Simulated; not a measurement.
# Ir3Zr3Sn3TeIBi, LDA: a self-consistent calculation at fixed positions

Program: an electronic-structure code (development build), plane waves with its own PAW datasets. The cell is a stack of two films. It was generated, and needn't be a real material.

## Input

Lengths are in Å, energies in eV and positions fractional. Keys for the starting density, mixing and convergence are left out.

```yaml
crystal:
  lattice:
    - [4.07806, -0.004081, 0.000976]
    - [-0.007214, 7.178066, -0.011504]
    - [0.002611, -0.017415, 10.896932]
  atoms:
    - { symbol: Ir, position: [0.814412, 0.414677, 0.485396] }
    - { symbol: Zr, position: [0.802001, 0.002456, 0.490545] }
    - { symbol: Zr, position: [0.863432, 0.120302, 0.129913] }
    - { symbol: Zr, position: [0.819014, 0.598321, 0.264353] }
    - { symbol: Sn, position: [0.344699, 0.66536, 0.474613] }
    - { symbol: Sn, position: [0.310383, 0.263457, 0.31897] }
    - { symbol: Sn, position: [0.288585, 0.79097, 0.074704] }
    - { symbol: Ir, position: [0.318607, 0.924679, 0.298102] }
    - { symbol: Ir, position: [0.313907, 0.427392, 0.121869] }
    - { symbol: Te, position: [0.978777, 0.549333, 0.667688] }
    - { symbol: I, position: [0.987332, 0.866096, 0.921868] }
    - { symbol: Bi, position: [0.486248, 0.158156, 0.800461] }
kpoints:
  mp_grid: { grid: [5, 3, 2], shift: [0.0, 0.5, 0.5] }
magnetization:
  spin_polarized: false
scf:
  occupations: { method: fermi_dirac, width: 0.1083 }
  lower_state_search: "off"
hamiltonian:
  pseudopotentials: { kind: paw }
  xc: lda
basis:
  ecutwfc: 420
```

## Result

- Free energy: -91125.0070 eV per cell, -7593.7506 eV per atom (its zero depends on the PAW datasets)
- Energy extrapolated to zero smearing: -91124.8219 eV per cell
- Valence electrons: 177
- k-points at the start of the run: 15
- Spin: not polarised

Electrons near each atom are the smooth valence density's integral over a sphere (radii in Å: Ir 1.40, Zr 1.40, Sn 1.40, Te 1.40, I 1.40, Bi 1.40). The spheres may overlap, only waves up to 11 Å⁻¹ are summed, and the values aren't ionic charges.

| Atom | Electrons |
|---|---|
| Ir 1 | 16.25 |
| Zr 2 | 9.79 |
| Zr 3 | 9.91 |
| Zr 4 | 9.98 |
| Sn 5 | 12.53 |
| Sn 6 | 12.66 |
| Sn 7 | 13.02 |
| Ir 8 | 16.13 |
| Ir 9 | 16.02 |
| Te 10 | 14.33 |
| I 11 | 15.52 |
| Bi 12 | 12.69 |

Long-wave Fourier components of the smooth valence density, as its integral over the cell times exp(-iG·r), in electrons:

| h k l | d, Å | Re | Im |
|---|---|---|---|
| 0 0 1 | 10.897 | -9.56 | -34.3 |
| 0 1 0 | 7.178 | -4.55 | 6.14 |
| 0 1 -1 | 6.003 | 22.0 | 5.16 |
| 0 1 1 | 5.986 | 20.4 | 5.37 |
| 0 0 2 | 5.448 | 3.87 | 0.49 |
| 0 1 -2 | 4.346 | -3.25 | -10.3 |
| 0 1 2 | 4.333 | -4.35 | 41.9 |
| 1 0 0 | 4.078 | 7.47 | -17.1 |
| 1 0 1 | 3.820 | -19.8 | -4.44 |
| 1 0 -1 | 3.819 | 21.6 | -28.5 |
| 0 0 3 | 3.632 | -13.8 | -8.97 |
| 0 2 0 | 3.589 | 11.1 | 9.67 |
| 1 -1 0 | 3.549 | -16.6 | -14.8 |
| 1 1 0 | 3.543 | 4.28 | 9.59 |

This state isn't known to be the ground state.
